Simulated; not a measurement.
# Br4Ti2Cl2F2Ba2, r2SCAN: a self-consistent calculation at fixed positions

Program: an electronic-structure code (development build), plane waves with its own PAW datasets. The cell is a stack of two films. It was generated, and needn't be a real material.

## Input

Lengths are in Å, energies in eV and positions fractional. Keys for the starting density, mixing and convergence are left out.

```yaml
crystal:
  lattice:
    - [6.817709, 0.022453, 0.065693]
    - [0.013147, 3.977336, 0.049977]
    - [0.105523, 0.13711, 11.068166]
  atoms:
    - { symbol: Br, position: [0.657433, 0.913641, 0.124768] }
    - { symbol: Br, position: [0.650493, 0.403263, 0.364145] }
    - { symbol: Br, position: [0.18346, 0.401795, 0.038237] }
    - { symbol: Br, position: [0.157288, 0.843191, 0.271638] }
    - { symbol: Ti, position: [0.415342, 0.406775, 0.198691] }
    - { symbol: Ti, position: [0.422142, 0.927269, 0.4351] }
    - { symbol: Cl, position: [0.860808, 0.703836, 0.838756] }
    - { symbol: Cl, position: [0.560229, 0.244617, 0.619286] }
    - { symbol: F, position: [0.186687, 0.243675, 0.828759] }
    - { symbol: F, position: [0.22354, 0.760391, 0.610912] }
    - { symbol: Ba, position: [0.409715, 0.732334, 0.84332] }
    - { symbol: Ba, position: [0.008353, 0.223915, 0.605526] }
kpoints:
  mp_grid: { grid: [3, 5, 2], shift: [0.0, 0.5, 0.0] }
magnetization:
  spin_polarized: false
scf:
  occupations: { method: fermi_dirac, width: 0.0187 }
  lower_state_search: "off"
hamiltonian:
  pseudopotentials: { kind: paw }
  xc: r2scan
basis:
  ecutwfc: 500
```

## Result

- Free energy: -31913.4016 eV per cell, -2659.4501 eV per atom (its zero depends on the PAW datasets)
- Energy extrapolated to zero smearing: -31913.3998 eV per cell
- Valence electrons: 100
- k-points at the start of the run: 16
- Spin: not polarised

Electrons near each atom are the smooth valence density's integral over a sphere (radii in Å: Br 1.40, Ti 1.40, Cl 1.28, F 0.96, Ba 1.40). The spheres may overlap, only waves up to 11 Å⁻¹ are summed, and the values aren't ionic charges.

| Atom | Electrons |
|---|---|
| Br 1 | 6.13 |
| Br 2 | 6.27 |
| Br 3 | 6.25 |
| Br 4 | 6.16 |
| Ti 5 | 10.85 |
| Ti 6 | 10.67 |
| Cl 7 | 6.21 |
| Cl 8 | 6.28 |
| F 9 | 6.75 |
| F 10 | 6.75 |
| Ba 11 | 7.38 |
| Ba 12 | 7.36 |

Long-wave Fourier components of the smooth valence density, as its integral over the cell times exp(-iG·r), in electrons:

| h k l | d, Å | Re | Im |
|---|---|---|---|
| 0 0 1 | 11.064 | -6.29 | 0.87 |
| 1 0 0 | 6.817 | -16.3 | -21.3 |
| 1 0 1 | 5.854 | 6.55 | 14.7 |
| 1 0 -1 | 5.755 | 3.25 | -14.8 |
| 0 0 2 | 5.532 | -8.06 | -1.52 |
| 1 0 2 | 4.336 | -0.19 | -0.79 |
| 1 0 -2 | 4.256 | 1.33 | 4.22 |
| 0 1 0 | 3.976 | -0.67 | -0.34 |
| 0 1 1 | 3.772 | -10.7 | 1.84 |
| 0 1 -1 | 3.713 | -9.13 | -1.84 |
| 0 0 3 | 3.688 | -11.9 | 6.57 |
| 1 1 0 | 3.444 | 0.52 | -0.97 |
| 1 -1 0 | 3.425 | -1.24 | 1.00 |
| 2 0 0 | 3.408 | 0.41 | -0.31 |

This state isn't known to be the ground state.
